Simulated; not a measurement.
# Ir2As4, a composed functional: a self-consistent calculation at fixed positions

Program: an electronic-structure code (development build), plane waves with its own PAW datasets. The cell is a known structure type with other elements put in, then strained and with its atoms displaced. It was generated, and needn't be a real material.

## Input

Lengths are in Å, energies in eV and positions fractional. Keys for the starting density, mixing and convergence are left out.

```yaml
crystal:
  lattice:
    - [5.440351, 0.001172, -0.00366]
    - [0.001339, 6.217606, 0.008699]
    - [-0.002027, 0.004218, 3.015996]
  atoms:
    - { symbol: Ir, position: [0.999099, 0.991672, 0.09931] }
    - { symbol: Ir, position: [0.501051, 0.520708, 0.509204] }
    - { symbol: As, position: [0.2068, 0.350754, 0.9365] }
    - { symbol: As, position: [0.836001, 0.611168, 0.889808] }
    - { symbol: As, position: [0.671193, 0.142449, 0.487967] }
    - { symbol: As, position: [0.357015, 0.842845, 0.479046] }
kpoints:
  mp_grid: { grid: [2, 2, 4], shift: [0, 0, 0] }
magnetization:
  spin_polarized: false
scf:
  occupations: { method: fermi_dirac }
hamiltonian:
  pseudopotentials: { kind: paw }
  xc: { preset: r2scan0, exx: 0.362 }
basis:
  ecutwfc: 500
```

## Result

The hybrid ran on the mesh above. Its free energy and density were then corrected to a 4×3×6 mesh, by adding the change that an r2SCAN run showed between the two meshes.

- Free energy: -43339.9130 eV per cell, -7223.3188 eV per atom (its zero depends on the PAW datasets)
- Valence electrons: 94
- k-points at the start of the run: 12
- Spin: not polarised

Electrons near each atom are the smooth valence density's integral over a sphere (radii in Å: Ir 1.40, As 1.40). The spheres may overlap, only waves up to 11 Å⁻¹ are summed, and the values aren't ionic charges.

| Atom | Electrons |
|---|---|
| Ir 1 | 16.13 |
| Ir 2 | 16.77 |
| As 3 | 14.30 |
| As 4 | 14.36 |
| As 5 | 14.29 |
| As 6 | 14.56 |

Long-wave Fourier components of the smooth valence density, as its integral over the cell times exp(-iG·r), in electrons:

| h k l | d, Å | Re | Im |
|---|---|---|---|
| 0 1 0 | 6.218 | -2.33 | 1.28 |
| 1 0 0 | 5.440 | -4.08 | 0.07 |
| 1 1 0 | 4.095 | 11.2 | -1.01 |
| 1 -1 0 | 4.093 | 11.0 | 1.81 |
| 0 2 0 | 3.109 | 12.8 | -2.56 |
| 0 0 1 | 3.016 | -4.86 | 2.93 |
| 2 0 0 | 2.720 | -1.64 | 4.69 |
| 0 1 1 | 2.717 | -5.65 | -17.2 |
| 0 1 -1 | 2.711 | -5.17 | 10.0 |
| 1 2 0 | 2.700 | 34.4 | 5.16 |
| 1 -2 0 | 2.699 | -27.5 | 5.29 |
| 1 0 -1 | 2.639 | 33.5 | -2.41 |
| 1 0 1 | 2.636 | 29.7 | -3.62 |
| 2 1 0 | 2.493 | -18.0 | 4.07 |

This state isn't known to be the ground state.
